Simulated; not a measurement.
# V, PBE: a self-consistent calculation at fixed positions

Program: an electronic-structure code (development build), plane waves with its own PAW datasets. The system is an isolated atom, molecule or cluster in a periodic box.

## Input

Lengths are in Å, energies in eV and positions fractional. Keys for the starting density, mixing and convergence are left out.

```yaml
crystal:
  lattice:
    - [8.345738, 0.0, 0.0]
    - [0.0, 8.345738, 0.0]
    - [0.0, 0.0, 8.345738]
  atoms:
    - { symbol: V, position: [0.5, 0.5, 0.5], spin: 3.0 }
kpoints:
  mp_grid: { grid: [1, 1, 1], shift: [0.0, 0.0, 0.0] }
magnetization:
  spin_polarized: true
scf:
  occupations: { method: gaussian, width: 0.0182 }
hamiltonian:
  pseudopotentials: { kind: paw }
  xc: pbe
basis:
  ecutwfc: 420
```

## Result

- Free energy: -2907.0801 eV per cell, -2907.0801 eV per atom (its zero depends on the PAW datasets)
- Energy extrapolated to zero smearing: -2907.0799 eV per cell
- Valence electrons: 13
- k-points at the start of the run: 1 (the crystal's symmetry wasn't imposed)
- Spin: collinear
- Total spin moment of the cell: about 5.0 μB

Electrons near each atom are the smooth valence density's integral over a sphere (radii in Å: V 1.40). The spheres may overlap, only waves up to 11 Å⁻¹ are summed, and the values aren't ionic charges. The spin moments are the program's own, from other spheres that don't overlap.

| Atom | Electrons | Spin moment, μB |
|---|---|---|
| V 1 | 11.67 | 4.96 |

Long-wave Fourier components of the smooth valence density, as its integral over the cell times exp(-iG·r), in electrons:

| h k l | d, Å | Re | Im |
|---|---|---|---|
| 0 0 1 | 8.346 | -12.1 | 0.00 |
| 0 1 0 | 8.346 | -12.1 | 0.00 |
| 1 0 0 | 8.346 | -12.1 | 0.00 |
| 0 1 1 | 5.901 | 11.2 | 0.00 |
| 0 1 -1 | 5.901 | 11.3 | 0.00 |
| 1 0 1 | 5.901 | 11.2 | 0.00 |
| 1 0 -1 | 5.901 | 11.3 | 0.00 |
| 1 1 0 | 5.901 | 11.3 | 0.00 |
| 1 -1 0 | 5.901 | 11.2 | 0.00 |
| 1 1 1 | 4.818 | -10.6 | 0.00 |
| 1 1 -1 | 4.818 | -10.7 | 0.00 |
| 1 -1 1 | 4.818 | -10.6 | 0.00 |
| 1 -1 -1 | 4.818 | -10.6 | 0.00 |
| 0 0 2 | 4.173 | 10.1 | 0.00 |

This state isn't known to be the ground state.
